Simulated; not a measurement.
# Au3In3Sm3, PBE: a self-consistent calculation at fixed positions

Program: an electronic-structure code (development build), plane waves with its own PAW datasets. The cell is a crystal's, with a point defect. It was generated, and needn't be a real material.

## Input

Lengths are in Å, energies in eV and positions fractional. Keys for the starting density, mixing and convergence are left out.

```yaml
crystal:
  lattice:
    - [3.813347, 6.719121, 0.067217]
    - [-3.845788, 6.737851, 0.015155]
    - [0.027279, 0.024919, 3.927565]
  atoms:
    - { symbol: Au, position: [0.33018, 0.349896, 0.071513] }
    - { symbol: Au, position: [0.637479, 0.705605, 0.978754] }
    - { symbol: Au, position: [0.242201, 0.758191, 0.00557] }
    - { symbol: In, position: [0.761177, 0.974097, 0.996139] }
    - { symbol: In, position: [0.035215, 0.235114, 0.990224] }
    - { symbol: Sm, position: [0.585712, 0.4142, 0.470442] }
    - { symbol: Sm, position: [0.385519, 0.014086, 0.524857] }
    - { symbol: Sm, position: [0.017791, 0.577498, 0.499681] }
    - { symbol: In, position: [0.045172, 0.994738, 0.487517] }
kpoints:
  mp_grid: { grid: [3, 3, 5], shift: [0.0, 0.0, 0.0] }
magnetization:
  spin_polarized: false
scf:
  occupations: { method: fermi_dirac }
  lower_state_search: "off"
hamiltonian:
  pseudopotentials: { kind: paw }
  xc: pbe
basis:
  ecutwfc: 420
```

## Result

- Free energy: -80965.1426 eV per cell, -8996.1270 eV per atom (its zero depends on the PAW datasets)
- Energy extrapolated to zero smearing: -80963.9544 eV per cell
- Valence electrons: 144
- k-points at the start of the run: 23
- Spin: not polarised

Electrons near each atom are the smooth valence density's integral over a sphere (radii in Å: Au 1.40, In 1.40, Sm 1.40). The spheres may overlap, only waves up to 11 Å⁻¹ are summed, and the values aren't ionic charges.

| Atom | Electrons |
|---|---|
| Au 1 | 18.03 |
| Au 2 | 17.94 |
| Au 3 | 18.00 |
| In 4 | 11.55 |
| In 5 | 11.72 |
| Sm 6 | 13.70 |
| Sm 7 | 13.88 |
| Sm 8 | 13.77 |
| In 9 | 11.93 |

Long-wave Fourier components of the smooth valence density, as the integral over the cell of the density times exp(-iG·r), in electrons:

| h k l | d, Å | Re | Im |
|---|---|---|---|
| 1 1 0 | 6.728 | 0.21 | -1.99 |
| 0 1 0 | 6.670 | -0.36 | 8.70 |
| 1 0 0 | 6.642 | -4.11 | -16.9 |
| 0 0 1 | 3.927 | 18.2 | -5.06 |
| 1 2 0 | 3.879 | 12.1 | -6.14 |
| 2 1 0 | 3.862 | 9.26 | -3.83 |
| 1 -1 0 | 3.829 | 14.1 | -0.12 |
| 1 1 1 | 3.410 | 4.83 | -0.63 |
| 1 0 1 | 3.408 | -11.9 | -0.07 |
| 0 1 -1 | 3.393 | 4.19 | 4.32 |
| 0 1 1 | 3.376 | -7.89 | 15.2 |
| 1 1 -1 | 3.373 | -10.4 | 4.83 |
| 2 2 0 | 3.364 | 6.63 | -1.28 |
| 1 0 -1 | 3.354 | -1.77 | -3.78 |

This state isn't known to be the ground state. Spin polarisation was switched off, and a magnetic state may lie much lower.
